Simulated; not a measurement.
# Na4Zn2As2, r2SCAN: a self-consistent calculation at fixed positions

Program: an electronic-structure code (development build), plane waves with its own PAW datasets. The cell is a known structure type with other elements put in, then strained and with its atoms displaced. It was generated, and needn't be a real material.

## Input

Lengths are in Å, energies in eV and positions fractional. Keys for the starting density, mixing and convergence are left out.

```yaml
crystal:
  lattice:
    - [4.378465, 3.765835, -0.009123]
    - [4.221291, -3.578122, -0.055616]
    - [0.041171, -0.035312, -5.604947]
  atoms:
    - { symbol: Na, position: [0.66421, 0.952346, 0.673553] }
    - { symbol: Na, position: [0.345225, 0.069296, 0.200173] }
    - { symbol: Na, position: [0.995133, 0.701497, 0.296627] }
    - { symbol: Na, position: [0.036516, 0.295017, 0.820301] }
    - { symbol: Zn, position: [0.532927, 0.480306, 0.977176] }
    - { symbol: Zn, position: [0.557539, 0.47633, 0.487556] }
    - { symbol: As, position: [0.218594, 0.761181, 0.772263] }
    - { symbol: As, position: [0.761589, 0.208387, 0.186643] }
kpoints:
  mp_grid: { grid: [3, 4, 3], shift: [0.0, 0.0, 0.0] }
magnetization:
  spin_polarized: false
scf:
  occupations: { method: fermi_dirac }
  lower_state_search: "off"
hamiltonian:
  pseudopotentials: { kind: paw }
  xc: r2scan
basis:
  ecutwfc: 500
```

## Result

- Free energy: -22336.7066 eV per cell, -2792.0883 eV per atom (its zero depends on the PAW datasets)
- Energy extrapolated to zero smearing: -22336.6703 eV per cell
- Valence electrons: 90
- k-points at the start of the run: 19
- Spin: not polarised

Electrons near each atom are the smooth valence density's integral over a sphere (radii in Å: Na 1.40, Zn 1.40, As 1.40). The spheres may overlap, only waves up to 11 Å⁻¹ are summed, and the values aren't ionic charges.

| Atom | Electrons |
|---|---|
| Na 1 | 8.30 |
| Na 2 | 8.34 |
| Na 3 | 8.27 |
| Na 4 | 8.35 |
| Zn 5 | 11.46 |
| Zn 6 | 11.16 |
| As 7 | 14.00 |
| As 8 | 14.31 |

Long-wave Fourier components of the smooth valence density, as its integral over the cell times exp(-iG·r), in electrons:

| h k l | d, Å | Re | Im |
|---|---|---|---|
| 1 0 0 | 5.704 | -9.69 | 4.94 |
| 0 0 1 | 5.604 | 6.81 | 0.74 |
| 0 1 0 | 5.465 | -6.47 | -3.42 |
| 1 1 0 | 4.296 | 25.5 | 2.63 |
| 1 0 -1 | 3.998 | -11.0 | -4.96 |
| 1 0 1 | 3.997 | 14.6 | -3.14 |
| 0 1 1 | 3.951 | -13.9 | -12.0 |
| 0 1 -1 | 3.875 | 13.8 | -6.98 |
| 1 -1 0 | 3.669 | -10.2 | -6.71 |
| 1 1 1 | 3.435 | 10.4 | -3.97 |
| 1 1 -1 | 3.385 | 0.72 | -7.12 |
| 1 -1 -1 | 3.088 | 14.6 | 1.26 |
| 1 -1 1 | 3.051 | -22.1 | 2.79 |
| 2 0 0 | 2.852 | 1.91 | -13.2 |

This state isn't known to be the ground state.
